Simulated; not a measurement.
# Rh4Re2Ca4, PBE: a self-consistent calculation at fixed positions

Program: an electronic-structure code (development build), plane waves with its own PAW datasets. The cell is disordered. It was generated, and needn't be a real material.

## Input

Lengths are in Å, energies in eV and positions fractional. Keys for the starting density, mixing and convergence are left out.

```yaml
crystal:
  lattice:
    - [6.600943, -0.605291, 0.004833]
    - [-0.213621, 5.507909, -0.012267]
    - [0.269921, 0.003908, 5.784515]
  atoms:
    - { symbol: Rh, position: [0.388401, 0.032737, 0.265391] }
    - { symbol: Rh, position: [0.015386, 0.311496, 0.010463] }
    - { symbol: Rh, position: [0.640474, 0.73804, 0.655933] }
    - { symbol: Rh, position: [0.11211, 0.6648, 0.297851] }
    - { symbol: Re, position: [0.391771, 0.534891, 0.992935] }
    - { symbol: Re, position: [0.653727, 0.421572, 0.309786] }
    - { symbol: Ca, position: [0.784666, 0.917932, 0.219175] }
    - { symbol: Ca, position: [0.658907, 0.234606, 0.766231] }
    - { symbol: Ca, position: [0.047649, 0.749149, 0.772829] }
    - { symbol: Ca, position: [0.082188, 0.225091, 0.530614] }
kpoints:
  mp_grid: { grid: [3, 4, 3], shift: [0.0, 0.0, 0.0] }
magnetization:
  spin_polarized: false
scf:
  occupations: { method: fermi_dirac }
  lower_state_search: "off"
hamiltonian:
  pseudopotentials: { kind: paw }
  xc: pbe
basis:
  ecutwfc: 420
```

## Result

- Free energy: -54610.5433 eV per cell, -5461.0543 eV per atom (its zero depends on the PAW datasets)
- Energy extrapolated to zero smearing: -54610.3686 eV per cell
- Valence electrons: 138
- k-points at the start of the run: 19
- Spin: not polarised

Electrons near each atom are the smooth valence density's integral over a sphere (radii in Å: Rh 1.40, Re 1.40, Ca 1.40). The spheres may overlap, only waves up to 11 Å⁻¹ are summed, and the values aren't ionic charges.

| Atom | Electrons |
|---|---|
| Rh 1 | 16.09 |
| Rh 2 | 16.32 |
| Rh 3 | 16.21 |
| Rh 4 | 16.31 |
| Re 5 | 13.40 |
| Re 6 | 13.45 |
| Ca 7 | 8.80 |
| Ca 8 | 8.73 |
| Ca 9 | 8.66 |
| Ca 10 | 8.66 |

Long-wave Fourier components of the smooth valence density, as its integral over the cell times exp(-iG·r), in electrons:

| h k l | d, Å | Re | Im |
|---|---|---|---|
| 1 0 0 | 6.565 | 0.71 | 1.94 |
| 0 0 1 | 5.784 | 4.22 | -19.0 |
| 0 1 0 | 5.465 | -13.7 | 3.56 |
| 1 -1 0 | 4.497 | -5.09 | 4.18 |
| 1 0 1 | 4.445 | -8.79 | -8.27 |
| 1 0 -1 | 4.242 | 17.9 | -9.09 |
| 0 1 1 | 3.978 | -13.8 | -14.4 |
| 0 1 -1 | 3.967 | -6.67 | -6.81 |
| 1 1 0 | 3.955 | -3.10 | -2.91 |
| 1 -1 1 | 3.603 | -18.2 | 31.0 |
| 1 -1 -1 | 3.500 | 11.5 | 0.43 |
| 1 1 1 | 3.312 | 12.1 | 7.04 |
| 2 0 0 | 3.283 | 11.7 | -24.7 |
| 1 1 -1 | 3.220 | 2.51 | 2.20 |

This state isn't known to be the ground state.
